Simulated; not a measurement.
# Sr4Si4N8, a composed functional: a self-consistent calculation at fixed positions

Program: an electronic-structure code (development build), plane waves with its own PAW datasets. The cell is a known structure type with other elements put in, at an estimated volume. It was generated, and needn't be a real material.

## Input

Lengths are in Å, energies in eV and positions fractional. Keys for the starting density, mixing and convergence are left out.

```yaml
crystal:
  lattice:
    - [5.446517, 0.0, 0.0]
    - [2.723258, -5.520033, 0.0]
    - [0.0, 0.0, -7.371155]
  atoms:
    - { symbol: Sr, position: [0.33556, 0.32888, 0.93477] }
    - { symbol: Sr, position: [0.16444, 0.67112, 0.43477] }
    - { symbol: Sr, position: [0.66444, 0.67112, 0.06523] }
    - { symbol: Sr, position: [0.83556, 0.32888, 0.56523] }
    - { symbol: Si, position: [0.04941, 0.90118, 0.85955] }
    - { symbol: Si, position: [0.45059, 0.09882, 0.35955] }
    - { symbol: Si, position: [0.95059, 0.09882, 0.14045] }
    - { symbol: Si, position: [0.54941, 0.90118, 0.64045] }
    - { symbol: "N", position: [0.3981, 0.2038, 0.5808] }
    - { symbol: "N", position: [0.1019, 0.7962, 0.0808] }
    - { symbol: "N", position: [0.6019, 0.7962, 0.4192] }
    - { symbol: "N", position: [0.8981, 0.2038, 0.9192] }
    - { symbol: "N", position: [0.34777, 0.80446, 0.75] }
    - { symbol: "N", position: [0.15223, 0.19554, 0.25] }
    - { symbol: "N", position: [0.65223, 0.19554, 0.25] }
    - { symbol: "N", position: [0.84777, 0.80446, 0.75] }
kpoints:
  mp_grid: { grid: [4, 3, 3], shift: [0.5, 0.5, 0.5] }
magnetization:
  spin_polarized: false
scf:
  occupations: { method: gaussian, width: 0.0217 }
  lower_state_search: "off"
hamiltonian:
  pseudopotentials: { kind: paw }
  xc: { exchange: slater, correlation: lda }
basis:
  ecutwfc: 420
```

## Result

- Free energy: -19223.9688 eV per cell, -1201.4981 eV per atom (its zero depends on the PAW datasets)
- Energy extrapolated to zero smearing: -19223.9688 eV per cell
- Valence electrons: 96
- k-points at the start of the run: 12
- Spin: not polarised

Electrons near each atom are the smooth valence density's integral over a sphere (radii in Å: Sr 1.40, Si 1.40, N 1.02). The spheres may overlap, only waves up to 11 Å⁻¹ are summed, and the values aren't ionic charges.

| Atom | Electrons |
|---|---|
| Sr 1 | 8.06 |
| Sr 2 | 8.06 |
| Sr 3 | 8.06 |
| Sr 4 | 8.06 |
| Si 5 | 6.36 |
| Si 6 | 6.36 |
| Si 7 | 6.36 |
| Si 8 | 6.36 |
| N 9 | 5.14 |
| N 10 | 5.14 |
| N 11 | 5.14 |
| N 12 | 5.14 |
| N 13 | 5.19 |
| N 14 | 5.19 |
| N 15 | 5.19 |
| N 16 | 5.19 |

Long-wave Fourier components of the smooth valence density, as the integral over the cell of the density times exp(-iG·r), in electrons:

| h k l | d, Å | Re | Im |
|---|---|---|---|
| 0 1 0 | 5.520 | 5.64 | 0.00 |
| 0 1 1 | 4.418 | -2.76 | 0.00 |
| 0 1 -1 | 4.418 | 2.76 | 0.00 |
| 1 0 1 | 4.072 | 4.83 | 0.00 |
| 1 0 -1 | 4.072 | 4.83 | 0.00 |
| 1 1 1 | 4.072 | 4.83 | 0.00 |
| 1 1 -1 | 4.072 | 4.83 | 0.00 |
| 0 0 2 | 3.686 | 6.64 | 0.00 |
| 0 1 2 | 3.065 | -9.51 | 0.00 |
| 0 1 -2 | 3.065 | -9.51 | 0.00 |
| 1 0 2 | 2.942 | 5.18 | 0.00 |
| 1 0 -2 | 2.942 | -5.18 | 0.00 |
| 1 1 2 | 2.942 | -5.18 | 0.00 |
| 1 1 -2 | 2.942 | 5.18 | 0.00 |

This state isn't known to be the ground state.
